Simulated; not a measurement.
# N8, a composed functional: a self-consistent calculation at fixed positions

Program: an electronic-structure code (development build), plane waves with its own PAW datasets. The cell matches entry 9008571 of the Crystallography Open Database, at 1.000 times its volume per atom.

## Input

Lengths are in Å, energies in eV and positions fractional. Keys for the starting density, mixing and convergence are left out.

```yaml
crystal:
  lattice:
    - [5.644, 0.0, 0.0]
    - [0.0, 5.644, 0.0]
    - [0.0, 0.0, 5.644]
  atoms:
    - { symbol: "N", position: [0.054, 0.054, 0.054] }
    - { symbol: "N", position: [0.446, 0.946, 0.554] }
    - { symbol: "N", position: [0.554, 0.446, 0.946] }
    - { symbol: "N", position: [0.946, 0.554, 0.446] }
    - { symbol: "N", position: [0.946, 0.946, 0.946] }
    - { symbol: "N", position: [0.554, 0.054, 0.446] }
    - { symbol: "N", position: [0.446, 0.554, 0.054] }
    - { symbol: "N", position: [0.054, 0.446, 0.554] }
kpoints:
  mp_grid: { grid: [2, 2, 2], shift: [0, 0, 0] }
magnetization:
  spin_polarized: false
scf:
  occupations: { method: fermi_dirac }
hamiltonian:
  pseudopotentials: { kind: paw }
  xc:
    exchange: pbe
    correlation: pbe
    exx: [{ coeff: 0.151, omega: 0.607 }, { coeff: 0.06 }]
basis:
  ecutwfc: 420
```

## Result

The hybrid ran on the mesh above. Its free energy and density were then corrected to a 3×3×3 mesh, by adding the change that a PBE run showed between the two meshes.

- Free energy: -3070.7149 eV per cell, -383.8394 eV per atom (its zero depends on the PAW datasets)
- Valence electrons: 40
- k-points at the start of the run: 4
- Spin: not polarised

Electrons near each atom are the smooth valence density's integral over a sphere (radii in Å: N 1.02). The spheres may overlap, only waves up to 11 Å⁻¹ are summed, and the values aren't ionic charges.

| Atom | Electrons |
|---|---|
| N 1 | 5.71 |
| N 2 | 5.71 |
| N 3 | 5.71 |
| N 4 | 5.71 |
| N 5 | 5.71 |
| N 6 | 5.71 |
| N 7 | 5.71 |
| N 8 | 5.71 |

Long-wave Fourier components of the smooth valence density, as its integral over the cell times exp(-iG·r), in electrons:

| h k l | d, Å | Re | Im |
|---|---|---|---|
| 1 1 1 | 3.259 | 23.0 | 0.00 |
| 1 1 -1 | 3.259 | 23.0 | 0.00 |
| 1 -1 1 | 3.259 | 23.0 | 0.00 |
| 1 -1 -1 | 3.259 | 23.0 | 0.00 |
| 0 0 2 | 2.822 | 18.9 | 0.00 |
| 0 2 0 | 2.822 | 18.9 | 0.00 |
| 2 0 0 | 2.822 | 18.9 | 0.00 |
| 0 2 1 | 2.524 | -4.98 | 0.00 |
| 0 2 -1 | 2.524 | 4.98 | 0.00 |
| 1 0 2 | 2.524 | -4.98 | 0.00 |
| 1 0 -2 | 2.524 | 4.98 | 0.00 |
| 2 1 0 | 2.524 | -4.98 | 0.00 |
| 2 -1 0 | 2.524 | 4.98 | 0.00 |
| 1 1 2 | 2.304 | -4.10 | 0.00 |

This state isn't known to be the ground state.
